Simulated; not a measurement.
# Ga3LaPd2, PBE: a self-consistent calculation at fixed positions

Program: an electronic-structure code (development build), plane waves with its own PAW datasets. The cell is strained, with displaced atoms. It was generated, and needn't be a real material.

## Input

Lengths are in Å, energies in eV and positions fractional. Keys for the starting density, mixing and convergence are left out.

```yaml
crystal:
  lattice:
    - [5.504843, -0.013308, 0.077189]
    - [-2.763947, 4.688985, -0.015835]
    - [0.060627, 0.020642, 4.301926]
  atoms:
    - { symbol: Ga, position: [0.4603, 0.968851, 0.505021] }
    - { symbol: Ga, position: [0.502608, 0.486088, 0.490004] }
    - { symbol: Ga, position: [0.003032, 0.504102, 0.49424] }
    - { symbol: La, position: [0.999006, 0.976626, 0.984827] }
    - { symbol: Pd, position: [0.312503, 0.630809, 0.998948] }
    - { symbol: Pd, position: [0.65228, 0.331047, 0.008478] }
kpoints:
  mp_grid: { grid: [4, 4, 4], shift: [0.0, 0.5, 0.5] }
magnetization:
  spin_polarized: false
scf:
  occupations: { method: fermi_dirac, width: 0.0134 }
  lower_state_search: "off"
hamiltonian:
  pseudopotentials: { kind: paw }
  xc: pbe
basis:
  ecutwfc: 420
```

## Result

- Free energy: -31549.2396 eV per cell, -5258.2066 eV per atom (its zero depends on the PAW datasets)
- Energy extrapolated to zero smearing: -31549.2391 eV per cell
- Valence electrons: 86
- k-points at the start of the run: 32
- Spin: not polarised

Electrons near each atom are the smooth valence density's integral over a sphere (radii in Å: Ga 1.40, La 1.40, Pd 1.40). The spheres may overlap, only waves up to 11 Å⁻¹ are summed, and the values aren't ionic charges.

| Atom | Electrons |
|---|---|
| Ga 1 | 12.14 |
| Ga 2 | 12.18 |
| Ga 3 | 12.18 |
| La 4 | 8.19 |
| Pd 5 | 17.45 |
| Pd 6 | 17.42 |

Long-wave Fourier components of the smooth valence density, as its integral over the cell times exp(-iG·r), in electrons:

| h k l | d, Å | Re | Im |
|---|---|---|---|
| 1 -1 0 | 4.755 | -16.8 | -2.70 |
| 1 0 0 | 4.734 | -18.0 | -4.31 |
| 0 1 0 | 4.682 | -21.7 | 0.39 |
| 0 0 1 | 4.301 | 3.33 | -0.78 |
| 1 0 1 | 3.230 | 2.46 | 1.80 |
| 1 -1 1 | 3.221 | 2.77 | 1.16 |
| 0 1 1 | 3.183 | -1.25 | -0.42 |
| 1 -1 -1 | 3.159 | 3.99 | 0.92 |
| 0 1 -1 | 3.152 | 0.31 | -4.20 |
| 1 0 -1 | 3.138 | 0.99 | 0.34 |
| 2 -1 0 | 2.752 | 15.8 | 5.47 |
| 1 -2 0 | 2.721 | 15.6 | -0.49 |
| 1 1 0 | 2.709 | 16.0 | 2.63 |
| 2 -2 0 | 2.377 | 13.7 | -1.15 |

This state isn't known to be the ground state.
